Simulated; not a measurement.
# Ni2C2O6, r2SCAN: a self-consistent calculation at fixed positions

Program: an electronic-structure code (development build), plane waves with its own PAW datasets. The cell is strained, with displaced atoms. It was generated, and needn't be a real material.

## Input

Lengths are in Å, energies in eV and positions fractional. Keys for the starting density, mixing and convergence are left out.

```yaml
crystal:
  lattice:
    - [4.696494, -0.024621, 0.056321]
    - [-2.36957, 3.999806, 0.043776]
    - [-2.29537, 1.429941, 4.942216]
  atoms:
    - { symbol: Ni, position: [0.986371, 0.971701, 0.988609] }
    - { symbol: Ni, position: [0.522599, 0.528031, 0.494858] }
    - { symbol: C, position: [0.232066, 0.764197, 0.765309] }
    - { symbol: C, position: [0.721199, 0.240582, 0.25186] }
    - { symbol: O, position: [0.962319, 0.437911, 0.747009] }
    - { symbol: O, position: [0.531849, 0.753999, 0.754724] }
    - { symbol: O, position: [0.248058, 0.063719, 0.714167] }
    - { symbol: O, position: [0.05107, 0.546202, 0.267694] }
    - { symbol: O, position: [0.485364, 0.193904, 0.325759] }
    - { symbol: O, position: [0.761717, 0.985649, 0.249141] }
kpoints:
  mp_grid: { grid: [5, 5, 4], shift: [0.5, 0.5, 0.5] }
magnetization:
  spin_polarized: false
scf:
  occupations: { method: fermi_dirac, width: 0.1478 }
  lower_state_search: "off"
hamiltonian:
  pseudopotentials: { kind: paw }
  xc: r2scan
basis:
  ecutwfc: 500
```

## Result

- Free energy: -15598.2498 eV per cell, -1559.8250 eV per atom (its zero depends on the PAW datasets)
- Energy extrapolated to zero smearing: -15597.9864 eV per cell
- Valence electrons: 80
- k-points at the start of the run: 50
- Spin: not polarised

Electrons near each atom are the smooth valence density's integral over a sphere (radii in Å: Ni 1.38, C 1.06, O 0.95). The spheres may overlap, only waves up to 11 Å⁻¹ are summed, and the values aren't ionic charges.

| Atom | Electrons |
|---|---|
| Ni 1 | 17.53 |
| Ni 2 | 17.66 |
| C 3 | 5.11 |
| C 4 | 5.61 |
| O 5 | 5.80 |
| O 6 | 5.77 |
| O 7 | 5.99 |
| O 8 | 5.76 |
| O 9 | 6.04 |
| O 10 | 5.96 |

Long-wave Fourier components of the smooth valence density, as the integral over the cell of the density times exp(-iG·r), in electrons:

| h k l | d, Å | Re | Im |
|---|---|---|---|
| 0 0 1 | 4.943 | -3.96 | 1.06 |
| 1 0 0 | 3.924 | 0.11 | 3.53 |
| 1 -1 -1 | 3.918 | 0.72 | -2.37 |
| 0 1 0 | 3.814 | 2.32 | 3.59 |
| 1 -1 0 | 3.569 | 16.9 | -0.21 |
| 0 1 1 | 3.564 | 19.2 | 2.64 |
| 1 0 -1 | 3.481 | 19.9 | -1.05 |
| 1 0 1 | 2.782 | 35.4 | 1.68 |
| 1 -1 -2 | 2.736 | 33.2 | -3.36 |
| 0 1 -1 | 2.667 | 30.4 | 2.43 |
| 0 0 2 | 2.471 | 0.31 | 5.26 |
| 0 1 2 | 2.421 | -0.03 | 3.79 |
| 1 -1 1 | 2.399 | 0.37 | 3.91 |
| 2 -1 -1 | 2.348 | 16.5 | -1.34 |

This state isn't known to be the ground state. Spin polarisation was switched off, and a magnetic state may lie much lower.
